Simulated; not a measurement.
# Al2Rb2O4, a composed functional: a self-consistent calculation at fixed positions

Program: an electronic-structure code (development build), plane waves with its own PAW datasets. The cell is a known structure type with other elements put in, at an estimated volume, with no exact symmetry. It was generated, and needn't be a real material.

## Input

Lengths are in Å, energies in eV and positions fractional. Keys for the starting density, mixing and convergence are left out.

```yaml
crystal:
  lattice:
    - [0.03761718, 4.0681253, 4.0752151]
    - [4.21444227, -0.00605362, 4.1188859]
    - [4.22892252, 4.12627636, -0.02053387]
  atoms:
    - { symbol: Al, position: [0.125892, 0.125878, 0.118644] }
    - { symbol: Al, position: [0.866387, 0.88348, 0.865671] }
    - { symbol: Rb, position: [0.376656, 0.378475, 0.359584] }
    - { symbol: Rb, position: [0.626083, 0.607538, 0.636178] }
    - { symbol: O, position: [0.001216, 0.992678, 0.014135] }
    - { symbol: O, position: [0.503289, 0.996566, 0.013195] }
    - { symbol: O, position: [0.01137, 0.991586, 0.484429] }
    - { symbol: O, position: [0.00433, 0.507496, 0.981421] }
kpoints:
  mp_grid: { grid: [4, 4, 4], shift: [0.0, 0.0, 0.5] }
magnetization:
  spin_polarized: false
scf:
  occupations: { method: gaussian, width: 0.0554 }
  lower_state_search: "off"
hamiltonian:
  pseudopotentials: { kind: paw }
  xc: { exchange: rpw86, correlation: vwn5 }
basis:
  ecutwfc: 420
```

## Result

- Free energy: -10152.7685 eV per cell, -1269.0961 eV per atom (its zero depends on the PAW datasets)
- Energy extrapolated to zero smearing: -10152.7685 eV per cell
- Valence electrons: 48
- k-points at the start of the run: 32
- Spin: not polarised

Electrons near each atom are the smooth valence density's integral over a sphere (radii in Å: Al 1.40, Rb 1.40, O 0.95). The spheres may overlap, only waves up to 11 Å⁻¹ are summed, and the values aren't ionic charges.

| Atom | Electrons |
|---|---|
| Al 1 | 4.20 |
| Al 2 | 3.85 |
| Rb 3 | 7.45 |
| Rb 4 | 7.45 |
| O 5 | 5.80 |
| O 6 | 5.84 |
| O 7 | 5.80 |
| O 8 | 5.79 |

Long-wave Fourier components of the smooth valence density, as the integral over the cell of the density times exp(-iG·r), in electrons:

| h k l | d, Å | Re | Im |
|---|---|---|---|
| 0 0 1 | 4.812 | 5.02 | -0.89 |
| 0 1 0 | 4.790 | 3.77 | 0.48 |
| 1 1 1 | 4.779 | -4.16 | -0.16 |
| 1 0 0 | 4.722 | 4.23 | -0.37 |
| 0 1 1 | 4.203 | -0.11 | -1.80 |
| 1 1 0 | 4.107 | 0.76 | 0.54 |
| 1 0 1 | 4.100 | -1.01 | 0.37 |
| 1 1 2 | 2.953 | -8.79 | -0.39 |
| 1 2 1 | 2.946 | -8.74 | -1.14 |
| 1 0 -1 | 2.929 | 8.69 | 0.02 |
| 0 1 -1 | 2.925 | 8.64 | 2.24 |
| 1 -1 0 | 2.916 | 8.59 | -1.08 |
| 2 1 1 | 2.879 | -8.50 | -1.23 |
| 1 2 2 | 2.532 | 12.2 | 1.99 |

This state isn't known to be the ground state.
